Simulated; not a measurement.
# Ir2, a composed functional: a self-consistent calculation at fixed positions

Program: an electronic-structure code (development build), plane waves with its own PAW datasets. The cell is a known structure type with other elements put in, then strained and with its atoms displaced. It was generated, and needn't be a real material.

## Input

Lengths are in Å, energies in eV and positions fractional. Keys for the starting density, mixing and convergence are left out.

```yaml
crystal:
  lattice:
    - [-2.022039, -0.03715, 2.038032]
    - [1.969498, -0.059606, 1.985491]
    - [-0.022456, 3.995322, -0.096756]
  atoms:
    - { symbol: Ir, position: [0.9687, 0.992682, 0.020466] }
    - { symbol: Ir, position: [0.513495, 0.518119, 0.46895] }
kpoints:
  mp_grid: { grid: [6, 6, 5], shift: [0.0, 0.0, 0.5] }
magnetization:
  spin_polarized: false
scf:
  occupations: { method: gaussian, width: 0.0195 }
  lower_state_search: "off"
hamiltonian:
  pseudopotentials: { kind: paw }
  xc:
    exchange: { pbe: { weight: 1.0, kappa: 0.994, mu: 0.251 } }
    correlation: { pbe: { weight: 1.0, beta: 0.0866 } }
basis:
  ecutwfc: 420
```

## Result

- Free energy: -23955.6539 eV per cell, -11977.8270 eV per atom (its zero depends on the PAW datasets)
- Energy extrapolated to zero smearing: -23955.6536 eV per cell
- Valence electrons: 34
- k-points at the start of the run: 92
- Spin: not polarised

Electrons near each atom are the smooth valence density's integral over a sphere (radii in Å: Ir 1.40). The spheres may overlap, only waves up to 11 Å⁻¹ are summed, and the values aren't ionic charges.

| Atom | Electrons |
|---|---|
| Ir 1 | 15.91 |
| Ir 2 | 15.91 |

Long-wave Fourier components of the smooth valence density, as its integral over the cell times exp(-iG·r), in electrons:

| h k l | d, Å | Re | Im |
|---|---|---|---|
| 0 0 1 | 3.992 | 0.13 | -3.99 |
| 1 0 0 | 2.870 | -0.15 | 2.66 |
| 0 1 0 | 2.795 | 0.05 | 1.47 |
| 1 0 -1 | 2.359 | 14.1 | 0.32 |
| 0 1 -1 | 2.336 | 14.1 | -0.95 |
| 1 0 1 | 2.302 | 14.2 | 1.27 |
| 0 1 1 | 2.245 | 13.6 | -0.01 |
| 1 1 0 | 2.010 | 11.1 | 0.24 |
| 0 0 2 | 1.996 | 10.7 | 0.71 |
| 1 -1 0 | 1.995 | 11.2 | 1.01 |
| 1 1 -1 | 1.831 | 0.04 | 3.57 |
| 1 -1 1 | 1.793 | 0.11 | -0.91 |
| 1 -1 -1 | 1.776 | -0.11 | 1.97 |
| 1 1 1 | 1.761 | -0.03 | 0.51 |

This state isn't known to be the ground state.
